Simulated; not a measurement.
# Sb4S4, a composed functional: a self-consistent calculation at fixed positions

Program: an electronic-structure code (development build), plane waves with its own PAW datasets. The cell is a known structure type with other elements put in, at an estimated volume. It was generated, and needn't be a real material.

## Input

Lengths are in Å, energies in eV and positions fractional. Keys for the starting density, mixing and convergence are left out.

```yaml
crystal:
  lattice:
    - [1.919646, 3.324923, 0.0]
    - [-1.919646, 3.324923, 0.0]
    - [0.0, 0.0, 16.599451]
  atoms:
    - { symbol: Sb, position: [0.33333, 0.33334, 0.17] }
    - { symbol: Sb, position: [0.66666, 0.66667, 0.67] }
    - { symbol: Sb, position: [0.33333, 0.33334, 0.33] }
    - { symbol: Sb, position: [0.66667, 0.66667, 0.83] }
    - { symbol: S, position: [0.33333, 0.33334, 0.6] }
    - { symbol: S, position: [0.66666, 0.66667, 0.1] }
    - { symbol: S, position: [0.33333, 0.33334, 0.9] }
    - { symbol: S, position: [0.66667, 0.66667, 0.4] }
kpoints:
  mp_grid: { grid: [5, 5, 1], shift: [0.0, 0.0, 0.0] }
magnetization:
  spin_polarized: false
scf:
  occupations: { method: fermi_dirac }
  lower_state_search: "off"
hamiltonian:
  pseudopotentials: { kind: paw }
  xc: { exchange: { pbe: 0.48, slater: 0.52 }, correlation: pbesol }
basis:
  ecutwfc: 420
```

## Result

- Free energy: -29059.9614 eV per cell, -3632.4952 eV per atom (its zero depends on the PAW datasets)
- Energy extrapolated to zero smearing: -29059.9393 eV per cell
- Valence electrons: 84
- k-points at the start of the run: 5
- Spin: not polarised

Electrons near each atom are the smooth valence density's integral over a sphere (radii in Å: Sb 1.40, S 1.32). The spheres may overlap, only waves up to 11 Å⁻¹ are summed, and the values aren't ionic charges.

| Atom | Electrons |
|---|---|
| Sb 1 | 13.19 |
| Sb 2 | 13.19 |
| Sb 3 | 13.19 |
| Sb 4 | 13.19 |
| S 5 | 5.35 |
| S 6 | 5.35 |
| S 7 | 5.35 |
| S 8 | 5.35 |

Long-wave Fourier components of the smooth valence density, as its integral over the cell times exp(-iG·r), in electrons:

| h k l | d, Å | Re | Im |
|---|---|---|---|
| 0 0 2 | 8.300 | -22.7 | 0.00 |
| 0 0 4 | 4.150 | -30.8 | 0.00 |
| 0 1 0 | 3.325 | -25.1 | 0.00 |
| 1 0 0 | 3.325 | -25.1 | 0.00 |
| 1 1 0 | 3.325 | -25.1 | 0.00 |
| 0 1 1 | 3.260 | -22.5 | 0.00 |
| 0 1 -1 | 3.260 | 22.5 | 0.00 |
| 1 0 1 | 3.260 | -22.5 | 0.00 |
| 1 0 -1 | 3.260 | 22.5 | 0.00 |
| 1 1 1 | 3.260 | 22.5 | 0.00 |
| 1 1 -1 | 3.260 | -22.5 | 0.00 |
| 0 1 2 | 3.087 | 8.01 | 0.00 |
| 0 1 -2 | 3.087 | 8.01 | 0.00 |
| 1 0 2 | 3.087 | 8.01 | 0.00 |

This state isn't known to be the ground state.
